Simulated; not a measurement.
# Rh8La4, PBE: a self-consistent calculation at fixed positions

Program: an electronic-structure code (development build), plane waves with its own PAW datasets. The cell is strained, with displaced atoms. It was generated, and needn't be a real material.

## Input

Lengths are in Å, energies in eV and positions fractional. Keys for the starting density, mixing and convergence are left out.

```yaml
crystal:
  lattice:
    - [-4.006589, -0.020778, 3.913385]
    - [3.917581, 0.025747, 3.824377]
    - [0.046525, 7.686005, 0.00497]
  atoms:
    - { symbol: Rh, position: [0.004586, 0.239216, 0.627477] }
    - { symbol: Rh, position: [0.494779, 0.747663, 0.128727] }
    - { symbol: Rh, position: [0.2537, 0.512497, 0.867543] }
    - { symbol: Rh, position: [0.745591, 0.005522, 0.374588] }
    - { symbol: Rh, position: [0.266915, 0.013128, 0.374015] }
    - { symbol: Rh, position: [0.743013, 0.509145, 0.876646] }
    - { symbol: Rh, position: [0.001825, 0.730885, 0.621981] }
    - { symbol: Rh, position: [0.505096, 0.267762, 0.124608] }
    - { symbol: La, position: [0.004667, 0.99057, 0.999125] }
    - { symbol: La, position: [0.523628, 0.507906, 0.508315] }
    - { symbol: La, position: [0.004265, 0.50334, 0.24801] }
    - { symbol: La, position: [0.510845, 0.996031, 0.762411] }
kpoints:
  mp_grid: { grid: [3, 4, 3], shift: [0.0, 0.5, 0.5] }
magnetization:
  spin_polarized: false
scf:
  occupations: { method: fermi_dirac }
  lower_state_search: "off"
hamiltonian:
  pseudopotentials: { kind: paw }
  xc: pbe
basis:
  ecutwfc: 420
```

## Result

- Free energy: -76231.4179 eV per cell, -6352.6182 eV per atom (its zero depends on the PAW datasets)
- Energy extrapolated to zero smearing: -76231.2880 eV per cell
- Valence electrons: 180
- k-points at the start of the run: 18
- Spin: not polarised

Electrons near each atom are the smooth valence density's integral over a sphere (radii in Å: Rh 1.40, La 1.40). The spheres may overlap, only waves up to 11 Å⁻¹ are summed, and the values aren't ionic charges.

| Atom | Electrons |
|---|---|
| Rh 1 | 16.22 |
| Rh 2 | 16.28 |
| Rh 3 | 16.27 |
| Rh 4 | 16.23 |
| Rh 5 | 16.21 |
| Rh 6 | 16.29 |
| Rh 7 | 16.26 |
| Rh 8 | 16.27 |
| La 9 | 8.31 |
| La 10 | 8.33 |
| La 11 | 8.31 |
| La 12 | 8.33 |

Long-wave Fourier components of the smooth valence density, as the integral over the cell of the density times exp(-iG·r), in electrons:

| h k l | d, Å | Re | Im |
|---|---|---|---|
| 0 0 1 | 7.686 | 0.24 | 0.53 |
| 1 0 0 | 5.599 | -2.87 | 0.74 |
| 0 1 0 | 5.473 | -2.61 | 1.52 |
| 1 0 -1 | 4.541 | -25.3 | -26.2 |
| 1 0 1 | 4.510 | -24.8 | 25.6 |
| 0 1 1 | 4.478 | -26.9 | -23.3 |
| 0 1 -1 | 4.439 | -23.2 | 27.3 |
| 1 -1 0 | 3.961 | -0.20 | -0.41 |
| 1 1 0 | 3.868 | 0.26 | -0.47 |
| 0 0 2 | 3.843 | -1.56 | 0.21 |
| 1 -1 -1 | 3.538 | 2.62 | -0.99 |
| 1 -1 1 | 3.504 | 0.48 | 0.32 |
| 1 1 1 | 3.457 | 3.89 | 0.78 |
| 1 1 -1 | 3.453 | 4.25 | -0.09 |

This state isn't known to be the ground state.
